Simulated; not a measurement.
# IrMn3N, a composed functional: a self-consistent calculation at fixed positions

Program: an electronic-structure code (development build), plane waves with its own PAW datasets. The cell is a crystal's, with a point defect. It was generated, and needn't be a real material.

## Input

Lengths are in Å, energies in eV and positions fractional. Keys for the starting density, mixing and convergence are left out.

```yaml
crystal:
  lattice:
    - [3.97111, 0.007885, -0.002577]
    - [0.007885, 3.978522, 0.002065]
    - [-0.002577, 0.002065, 3.969586]
  atoms:
    - { symbol: Ir, position: [0.070284, 0.985617, 0.955956] }
    - { symbol: Mn, position: [0.00528, 0.560585, 0.535477] }
    - { symbol: Mn, position: [0.475664, 0.99767, 0.409691] }
    - { symbol: Mn, position: [0.508617, 0.463348, 0.089853] }
    - { symbol: "N", position: [0.502576, 0.414158, 0.513573] }
kpoints:
  mp_grid: { grid: [5, 5, 5], shift: [0.0, 0.0, 0.0] }
magnetization:
  spin_polarized: false
scf:
  occupations: { method: fermi_dirac }
  lower_state_search: "off"
hamiltonian:
  pseudopotentials: { kind: paw }
  xc: { exchange: { rpw86: 0.35, slater: 0.65 }, correlation: lyp }
basis:
  ecutwfc: 420
```

## Result

- Free energy: -23646.2223 eV per cell, -4729.2445 eV per atom (its zero depends on the PAW datasets)
- Energy extrapolated to zero smearing: -23646.0858 eV per cell
- Valence electrons: 67
- k-points at the start of the run: 63
- Spin: not polarised

Electrons near each atom are the smooth valence density's integral over a sphere (radii in Å: Ir 1.40, Mn 1.40, N 1.02). The spheres may overlap, only waves up to 11 Å⁻¹ are summed, and the values aren't ionic charges.

| Atom | Electrons |
|---|---|
| Ir 1 | 15.91 |
| Mn 2 | 14.82 |
| Mn 3 | 15.49 |
| Mn 4 | 15.42 |
| N 5 | 5.25 |

Long-wave Fourier components of the smooth valence density, as its integral over the cell times exp(-iG·r), in electrons:

| h k l | d, Å | Re | Im |
|---|---|---|---|
| 0 1 0 | 3.978 | -1.84 | 0.99 |
| 1 0 0 | 3.971 | -4.58 | -6.83 |
| 0 0 1 | 3.970 | -3.66 | -6.55 |
| 1 1 0 | 2.816 | 2.24 | 2.56 |
| 0 1 1 | 2.812 | 1.90 | -3.13 |
| 1 0 -1 | 2.809 | 0.72 | -16.7 |
| 0 1 -1 | 2.809 | 6.03 | -3.32 |
| 1 0 1 | 2.806 | 1.98 | 13.1 |
| 1 -1 0 | 2.805 | 0.90 | -14.0 |
| 1 1 -1 | 2.297 | 26.0 | -4.80 |
| 1 1 1 | 2.297 | 25.7 | -4.25 |
| 1 -1 -1 | 2.293 | 25.6 | -0.48 |
| 1 -1 1 | 2.289 | 25.2 | -0.08 |
| 0 2 0 | 1.989 | 25.8 | 1.21 |

This state isn't known to be the ground state.
